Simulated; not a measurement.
# Cs2C2O6, PBEsol with spin-orbit coupling: a self-consistent calculation at fixed positions

Program: an electronic-structure code (development build), plane waves with its own PAW datasets. The cell is a known structure type with other elements put in, then strained and with its atoms displaced. It was generated, and needn't be a real material.

## Input

Lengths are in Å, energies in eV and positions fractional. Keys for the starting density, mixing and convergence are left out.

```yaml
crystal:
  lattice:
    - [5.649144, -0.152645, 0.000771]
    - [-0.134496, 5.118466, -0.017353]
    - [0.000657, -0.016796, 4.910552]
  atoms:
    - { symbol: Cs, position: [0.006628, 0.50931, 0.588949] }
    - { symbol: Cs, position: [0.486261, 0.988842, 0.407269] }
    - { symbol: C, position: [0.006553, 0.002418, 0.978531] }
    - { symbol: C, position: [0.484812, 0.50955, 0.006105] }
    - { symbol: O, position: [0.183283, 0.99204, 0.879961] }
    - { symbol: O, position: [0.822023, 0.009235, 0.868716] }
    - { symbol: O, position: [0.690008, 0.50519, 0.116165] }
    - { symbol: O, position: [0.303978, 0.510118, 0.122652] }
    - { symbol: O, position: [0.004941, 0.995916, 0.229939] }
    - { symbol: O, position: [0.472009, 0.491388, 0.763507] }
kpoints:
  mp_grid: { grid: [3, 4, 4], shift: [0.0, 0.0, 0.0] }
magnetization:
  noncollinear: true
  spin_orbit: true
scf:
  occupations: { method: fermi_dirac }
hamiltonian:
  pseudopotentials: { kind: paw_fr }
  xc: pbesol
total_charge: -1
basis:
  ecutwfc: 420
```

## Result

- Free energy: -15029.1426 eV per cell, -1502.9143 eV per atom (its zero depends on the PAW datasets)
- Energy extrapolated to zero smearing: -15029.0484 eV per cell
- Valence electrons: 63
- k-points at the start of the run: 26
- Spin: spinor wavefunctions, with every site's spin moment under 0.01 μB

Electrons near each atom are the smooth valence density's integral over a sphere (radii in Å: Cs 1.40, C 1.06, O 0.95). The spheres may overlap, only waves up to 11 Å⁻¹ are summed, and the values aren't ionic charges.

| Atom | Electrons |
|---|---|
| Cs 1 | 6.78 |
| Cs 2 | 6.77 |
| C 3 | 7.61 |
| C 4 | 6.99 |
| O 5 | 6.25 |
| O 6 | 6.11 |
| O 7 | 5.93 |
| O 8 | 6.13 |
| O 9 | 6.01 |
| O 10 | 6.09 |

Long-wave Fourier components of the smooth valence density, as its integral over the cell times exp(-iG·r), in electrons:

| h k l | d, Å | Re | Im |
|---|---|---|---|
| 1 0 0 | 5.643 | 0.93 | -2.51 |
| 0 1 0 | 5.113 | -0.02 | 1.23 |
| 0 0 1 | 4.910 | 13.0 | 0.47 |
| 1 -1 0 | 3.894 | 13.4 | 0.68 |
| 1 0 -1 | 3.704 | 0.28 | -0.65 |
| 1 0 1 | 3.704 | 0.80 | 0.37 |
| 1 1 0 | 3.692 | 14.8 | 0.63 |
| 0 1 -1 | 3.554 | -0.84 | 0.00 |
| 0 1 1 | 3.530 | 0.78 | 0.02 |
| 1 -1 1 | 3.059 | 14.1 | 0.74 |
| 1 -1 -1 | 3.043 | 15.4 | -0.45 |
| 1 1 -1 | 2.958 | 16.5 | -1.17 |
| 1 1 1 | 2.944 | 13.4 | 0.65 |
| 2 0 0 | 2.822 | 5.04 | 1.59 |

This state isn't known to be the ground state.
